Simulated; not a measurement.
# Pd5Sr, a composed functional: a self-consistent calculation at fixed positions

Program: an electronic-structure code (development build), plane waves with its own PAW datasets. The cell is a known structure type with other elements put in, at an estimated volume. It was generated, and needn't be a real material.

## Input

Lengths are in Å, energies in eV and positions fractional. Keys for the starting density, mixing and convergence are left out.

```yaml
crystal:
  lattice:
    - [2.643165, 4.578093, 0.0]
    - [-2.643165, 4.578093, 0.0]
    - [0.0, 0.0, 4.302654]
  atoms:
    - { symbol: Pd, position: [0.3333, 0.3334, 0.0] }
    - { symbol: Pd, position: [0.6666, 0.6667, 0.0] }
    - { symbol: Pd, position: [0.5, 0.5, 0.5] }
    - { symbol: Pd, position: [0.5, 0.0, 0.5] }
    - { symbol: Pd, position: [0.0, 0.5, 0.5] }
    - { symbol: Sr, position: [0.0, 0.0, 0.0] }
kpoints:
  mp_grid: { grid: [4, 4, 4], shift: [0.0, 0.0, 0.0] }
magnetization:
  spin_polarized: false
scf:
  occupations: { method: fermi_dirac }
  lower_state_search: "off"
hamiltonian:
  pseudopotentials: { kind: paw }
  xc: { exchange: slater, correlation: lda }
basis:
  ecutwfc: 420
```

## Result

- Free energy: -37669.4317 eV per cell, -6278.2386 eV per atom (its zero depends on the PAW datasets)
- Energy extrapolated to zero smearing: -37669.3619 eV per cell
- Valence electrons: 100
- k-points at the start of the run: 21
- Spin: not polarised

Electrons near each atom are the smooth valence density's integral over a sphere (radii in Å: Pd 1.40, Sr 1.40). The spheres may overlap, only waves up to 11 Å⁻¹ are summed, and the values aren't ionic charges.

| Atom | Electrons |
|---|---|
| Pd 1 | 17.46 |
| Pd 2 | 17.46 |
| Pd 3 | 17.49 |
| Pd 4 | 17.49 |
| Pd 5 | 17.49 |
| Sr 6 | 8.13 |

Long-wave Fourier components of the smooth valence density, as its integral over the cell times exp(-iG·r), in electrons:

| h k l | d, Å | Re | Im |
|---|---|---|---|
| 0 1 0 | 4.578 | -22.7 | 0.00 |
| 1 0 0 | 4.578 | -22.7 | 0.00 |
| 1 1 0 | 4.578 | -22.7 | 0.00 |
| 0 0 1 | 4.303 | -7.79 | 0.00 |
| 0 1 1 | 3.135 | 4.85 | 0.00 |
| 0 1 -1 | 3.135 | 4.85 | 0.00 |
| 1 0 1 | 3.135 | 4.85 | 0.00 |
| 1 0 -1 | 3.135 | 4.85 | 0.00 |
| 1 1 1 | 3.135 | 4.85 | 0.00 |
| 1 1 -1 | 3.135 | 4.85 | 0.00 |
| 1 -1 0 | 2.643 | 14.1 | 0.01 |
| 1 2 0 | 2.643 | 14.1 | -0.01 |
| 2 1 0 | 2.643 | 14.1 | 0.01 |
| 0 2 0 | 2.289 | 20.8 | 0.01 |

This state isn't known to be the ground state.
